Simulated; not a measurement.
# Y2O2Pt, a composed functional: a self-consistent calculation at fixed positions

Program: an electronic-structure code (development build), plane waves with its own PAW datasets. The cell is a known structure type with other elements put in, then strained and with its atoms displaced. It was generated, and needn't be a real material.

## Input

Lengths are in Å, energies in eV and positions fractional. Keys for the starting density, mixing and convergence are left out.

```yaml
crystal:
  lattice:
    - [0.079363, 3.287097, 0.044547]
    - [4.742685, 0.116665, -0.055107]
    - [2.468642, 1.633411, -5.087323]
  atoms:
    - { symbol: "Y", position: [0.339827, 0.325353, 0.347928] }
    - { symbol: "Y", position: [0.662401, 0.679306, 0.624841] }
    - { symbol: O, position: [0.374626, 0.875188, 0.271134] }
    - { symbol: O, position: [0.641238, 0.156688, 0.727565] }
    - { symbol: Pt, position: [0.026034, 0.011736, 0.990866] }
kpoints:
  mp_grid: { grid: [4, 3, 2], shift: [0, 0, 0] }
magnetization:
  spin_polarized: false
scf:
  occupations: { method: fermi_dirac }
hamiltonian:
  pseudopotentials: { kind: paw }
  xc: { preset: r2scan0, exx: 0.386 }
basis:
  ecutwfc: 500
```

## Result

The hybrid ran on the mesh above. Its free energy and density were then corrected to a 6×4×4 mesh, by adding the change that an r2SCAN run showed between the two meshes.

- Free energy: -21386.0695 eV per cell, -4277.2139 eV per atom (its zero depends on the PAW datasets)
- Valence electrons: 52
- k-points at the start of the run: 14
- Spin: not polarised

Electrons near each atom are the smooth valence density's integral over a sphere (radii in Å: Y 1.40, O 0.95, Pt 1.40). The spheres may overlap, only waves up to 11 Å⁻¹ are summed, and the values aren't ionic charges.

| Atom | Electrons |
|---|---|
| Y 1 | 8.92 |
| Y 2 | 8.95 |
| O 3 | 5.75 |
| O 4 | 5.74 |
| Pt 5 | 17.11 |

Long-wave Fourier components of the smooth valence density, as its integral over the cell times exp(-iG·r), in electrons:

| h k l | d, Å | Re | Im |
|---|---|---|---|
| 0 0 1 | 5.080 | 3.15 | -0.05 |
| 0 1 1 | 4.333 | 15.2 | -1.32 |
| 0 1 0 | 4.255 | 13.9 | -1.59 |
| 1 0 0 | 3.150 | -0.40 | -1.52 |
| 1 0 1 | 3.099 | 2.34 | -1.20 |
| 0 1 2 | 2.787 | 12.2 | 2.51 |
| 1 1 1 | 2.763 | 10.7 | 0.07 |
| 0 1 -1 | 2.724 | 11.7 | -1.42 |
| 1 -1 0 | 2.638 | 10.0 | -1.21 |
| 0 0 2 | 2.540 | -0.04 | 0.75 |
| 1 1 0 | 2.437 | 5.34 | -2.13 |
| 1 1 2 | 2.417 | 3.65 | -2.06 |
| 1 0 -1 | 2.391 | 22.2 | -2.93 |
| 1 -1 -1 | 2.376 | 4.57 | -0.87 |

This state isn't known to be the ground state.
